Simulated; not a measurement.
# Li4Mn4O8, PBE +U: a self-consistent calculation at fixed positions

Program: an electronic-structure code (development build), plane waves with its own PAW datasets. The cell is a known structure type with other elements put in, at an estimated volume. It was generated, and needn't be a real material.

## Input

Lengths are in Å, energies in eV and positions fractional. Keys for the starting density, mixing and convergence are left out.

```yaml
crystal:
  lattice:
    - [2.78224421, 4.51147938, 0.0]
    - [2.78224421, -4.51147938, 0.0]
    - [0.0, 0.0, 5.6983455]
  atoms:
    - { symbol: Li, position: [0.25, 0.0, 0.125] }
    - { symbol: Li, position: [0.75, 0.5, 0.125] }
    - { symbol: Li, position: [0.25, 0.5, 0.875] }
    - { symbol: Li, position: [0.75, 0.0, 0.875] }
    - { symbol: Mn, position: [0.25, 0.0, 0.643] }
    - { symbol: Mn, position: [0.75, 0.5, 0.643] }
    - { symbol: Mn, position: [0.25, 0.5, 0.357] }
    - { symbol: Mn, position: [0.75, 0.0, 0.357] }
    - { symbol: O, position: [0.0, 0.25, 0.136] }
    - { symbol: O, position: [0.5, 0.75, 0.136] }
    - { symbol: O, position: [0.0, 0.75, 0.864] }
    - { symbol: O, position: [0.5, 0.25, 0.864] }
    - { symbol: O, position: [0.0, 0.25, 0.6] }
    - { symbol: O, position: [0.5, 0.75, 0.6] }
    - { symbol: O, position: [0.0, 0.75, 0.4] }
    - { symbol: O, position: [0.5, 0.25, 0.4] }
kpoints:
  mp_grid: { grid: [4, 4, 3], shift: [0.5, 0.5, 0.0] }
magnetization:
  spin_polarized: true
scf:
  occupations: { method: fermi_dirac }
hamiltonian:
  pseudopotentials: { kind: paw }
  xc: pbe
  hubbard:
    projectors: all-electron-ortho-atomic
    sites: [{ species: Mn, l: d, u_eff: 5.15 }]
total_charge: 2
basis:
  ecutwfc: 420
```

## Result

- Free energy: -20972.8758 eV per cell, -1310.8047 eV per atom (its zero depends on the PAW datasets)
- Energy extrapolated to zero smearing: -20972.8388 eV per cell
- Valence electrons: 118
- k-points at the start of the run: 12
- Spin: collinear
- Total spin moment of the cell: about 14.0 μB

Electrons near each atom are the smooth valence density's integral over a sphere (radii in Å: Li 1.40, Mn 1.40, O 0.95). The spheres may overlap, only waves up to 11 Å⁻¹ are summed, and the values aren't ionic charges. The spin moments are the program's own, from other spheres that don't overlap.

| Atom | Electrons | Spin moment, μB |
|---|---|---|
| Li 1 | 3.30 | 0.00 |
| Li 2 | 3.30 | 0.00 |
| Li 3 | 3.30 | 0.00 |
| Li 4 | 3.30 | 0.00 |
| Mn 5 | 15.05 | 3.21 |
| Mn 6 | 15.05 | 3.21 |
| Mn 7 | 15.05 | 3.21 |
| Mn 8 | 15.05 | 3.21 |
| O 9 | 5.69 | -0.13 |
| O 10 | 5.69 | -0.13 |
| O 11 | 5.69 | -0.13 |
| O 12 | 5.69 | -0.13 |
| O 13 | 5.65 | -0.19 |
| O 14 | 5.65 | -0.19 |
| O 15 | 5.65 | -0.19 |
| O 16 | 5.65 | -0.19 |

Long-wave Fourier components of the smooth valence density, as its integral over the cell times exp(-iG·r), in electrons:

| h k l | d, Å | Re | Im |
|---|---|---|---|
| 0 0 1 | 5.698 | -28.8 | 0.00 |
| 1 -1 1 | 3.537 | 32.3 | 0.00 |
| 1 -1 -1 | 3.537 | -32.3 | 0.00 |
| 0 0 2 | 2.849 | -5.92 | 0.00 |
| 1 1 1 | 2.500 | 20.7 | 0.00 |
| 1 1 -1 | 2.500 | -20.7 | 0.00 |
| 1 -1 2 | 2.409 | -11.9 | 0.00 |
| 1 -1 -2 | 2.409 | 11.9 | 0.00 |
| 0 2 0 | 2.368 | 11.8 | 0.00 |
| 2 0 0 | 2.368 | -11.8 | 0.00 |
| 2 -2 0 | 2.256 | -67.8 | 0.00 |
| 0 2 1 | 2.187 | -13.7 | 0.00 |
| 0 2 -1 | 2.187 | -13.7 | 0.00 |
| 2 0 1 | 2.187 | 13.7 | 0.00 |

This state isn't known to be the ground state.
